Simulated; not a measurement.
# La2Fe2As2O2, PBE: a self-consistent calculation at fixed positions

Program: an electronic-structure code (development build), plane waves with its own PAW datasets. The cell is strained, with displaced atoms. It was generated, and needn't be a real material.

## Input

Lengths are in Å, energies in eV and positions fractional. Keys for the starting density, mixing and convergence are left out.

```yaml
crystal:
  lattice:
    - [3.977849, -0.005354, 0.019641]
    - [-0.005354, 3.988557, 0.002124]
    - [0.042543, 0.004601, 8.626293]
  atoms:
    - { symbol: La, position: [0.245311, 0.28174, 0.151477] }
    - { symbol: La, position: [0.763325, 0.736628, 0.84332] }
    - { symbol: Fe, position: [0.762485, 0.201835, 0.491441], spin: 4, spin_axis: [-0.52198, -0.83571, -0.17067] }
    - { symbol: Fe, position: [0.221853, 0.753681, 0.471777], spin: 4, spin_axis: [0.51636, -0.55462, 0.6525] }
    - { symbol: As, position: [0.286804, 0.26563, 0.619853] }
    - { symbol: As, position: [0.769693, 0.741872, 0.352051] }
    - { symbol: O, position: [0.778934, 0.311229, 0.997671] }
    - { symbol: O, position: [0.223182, 0.784345, 0.001772] }
kpoints:
  mp_grid: { grid: [5, 5, 2], shift: [0.0, 0.5, 0.0] }
magnetization:
  noncollinear: true
  spin_orbit: false
scf:
  occupations: { method: fermi_dirac, width: 0.0162 }
hamiltonian:
  pseudopotentials: { kind: paw }
  xc: pbe
basis:
  ecutwfc: 420
```

## Result

- Free energy: -32316.5340 eV per cell, -4039.5668 eV per atom (its zero depends on the PAW datasets)
- Energy extrapolated to zero smearing: -32316.5334 eV per cell
- Valence electrons: 96
- k-points at the start of the run: 26
- Spin: spinor wavefunctions
- Total spin moment of the cell: about (0.0, 0.0, 0.0) μB

Electrons near each atom are the smooth valence density's integral over a sphere (radii in Å: La 1.40, Fe 1.40, As 1.40, O 0.95). The spheres may overlap, only waves up to 11 Å⁻¹ are summed, and the values aren't ionic charges. The spin moments are the program's own, under a smooth weight round each atom that overlaps its neighbours', so an atom can show some of a neighbour's spin and they needn't add up to the total.

| Atom | Electrons | Spin moment (x, y, z), μB |
|---|---|---|
| La 1 | 8.31 | 0.00, 0.00, 0.00 |
| La 2 | 8.34 | 0.00, 0.00, 0.00 |
| Fe 3 | 16.21 | -0.04, -0.01, -0.03 |
| Fe 4 | 16.25 | 0.03, 0.01, 0.03 |
| As 5 | 14.48 | 0.00, 0.00, 0.00 |
| As 6 | 14.73 | 0.00, 0.00, 0.00 |
| O 7 | 5.73 | 0.00, 0.00, 0.00 |
| O 8 | 5.69 | 0.00, 0.00, 0.00 |

Long-wave Fourier components of the smooth valence density, as its integral over the cell times exp(-iG·r), in electrons:

| h k l | d, Å | Re | Im |
|---|---|---|---|
| 0 0 1 | 8.626 | -26.6 | -5.00 |
| 0 0 2 | 4.313 | 29.5 | 5.52 |
| 0 1 0 | 3.989 | -0.05 | 1.01 |
| 1 0 0 | 3.978 | 4.61 | 0.34 |
| 1 0 1 | 3.626 | 5.94 | -2.30 |
| 0 1 1 | 3.622 | 5.11 | 1.13 |
| 0 1 -1 | 3.619 | -14.3 | 1.28 |
| 1 0 -1 | 3.599 | -6.07 | 3.86 |
| 1 0 2 | 2.938 | -20.2 | 1.57 |
| 0 1 2 | 2.930 | -25.7 | -2.29 |
| 0 1 -2 | 2.927 | 32.4 | -4.89 |
| 1 0 -2 | 2.910 | 27.3 | -7.28 |
| 0 0 3 | 2.875 | -3.58 | -3.57 |
| 1 -1 0 | 2.820 | -3.22 | -3.37 |

This state isn't known to be the ground state.
